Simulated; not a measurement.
# Tl3AsSe3, ωPBEh: a self-consistent calculation at fixed positions

Program: an electronic-structure code (development build), plane waves with its own PAW datasets. The cell is a known structure type with other elements put in, at an estimated volume. It was generated, and needn't be a real material.

## Input

Lengths are in Å, energies in eV and positions fractional. Keys for the starting density, mixing and convergence are left out.

```yaml
crystal:
  lattice:
    - [6.126477, 0.0, 0.0]
    - [-1.675318, 5.89296, 0.0]
    - [-1.675318, -2.217983, 5.459631]
  atoms:
    - { symbol: Tl, position: [0.9957, 0.9957, 0.6088] }
    - { symbol: Tl, position: [0.6088, 0.9957, 0.9957] }
    - { symbol: Tl, position: [0.9957, 0.6088, 0.9957] }
    - { symbol: As, position: [0.4458, 0.4458, 0.4458] }
    - { symbol: Se, position: [0.431, 0.431, 0.067] }
    - { symbol: Se, position: [0.067, 0.431, 0.431] }
    - { symbol: Se, position: [0.431, 0.067, 0.431] }
kpoints:
  mp_grid: { grid: [2, 2, 2], shift: [0, 0, 0] }
magnetization:
  spin_polarized: false
scf:
  occupations: { method: gaussian, width: 0.0912 }
hamiltonian:
  pseudopotentials: { kind: paw }
  xc: wpbeh
basis:
  ecutwfc: 420
```

## Result

The hybrid ran on the mesh above. Its free energy and density were then corrected to a 4×4×4 mesh, by adding the change that a PBE run showed between the two meshes.

- Free energy: -55576.6102 eV per cell, -7939.5157 eV per atom (its zero depends on the PAW datasets)
- Valence electrons: 102
- k-points at the start of the run: 4
- Spin: not polarised

Electrons near each atom are the smooth valence density's integral over a sphere (radii in Å: Tl 1.40, As 1.40, Se 1.40). The spheres may overlap, only waves up to 11 Å⁻¹ are summed, and the values aren't ionic charges.

| Atom | Electrons |
|---|---|
| Tl 1 | 11.17 |
| Tl 2 | 11.17 |
| Tl 3 | 11.17 |
| As 4 | 14.35 |
| Se 5 | 15.10 |
| Se 6 | 15.10 |
| Se 7 | 15.10 |

Long-wave Fourier components of the smooth valence density, as its integral over the cell times exp(-iG·r), in electrons:

| h k l | d, Å | Re | Im |
|---|---|---|---|
| 0 0 1 | 5.460 | -12.2 | -14.7 |
| 0 1 0 | 5.460 | -12.2 | -14.7 |
| 1 0 0 | 5.460 | -12.2 | -14.7 |
| 0 1 -1 | 4.889 | 3.16 | 0.00 |
| 1 0 -1 | 4.889 | 3.16 | 0.00 |
| 1 -1 0 | 4.889 | 3.16 | 0.00 |
| 1 -1 1 | 3.642 | -3.74 | 2.93 |
| 1 -1 -1 | 3.642 | -3.74 | -2.93 |
| 1 1 -1 | 3.642 | -3.74 | 2.93 |
| 0 1 1 | 3.291 | -12.0 | 24.7 |
| 1 0 1 | 3.291 | -12.0 | 24.7 |
| 1 1 0 | 3.291 | -12.0 | 24.7 |
| 0 2 -1 | 2.921 | -16.2 | 1.91 |
| 0 1 -2 | 2.921 | -16.2 | -1.91 |

This state isn't known to be the ground state.
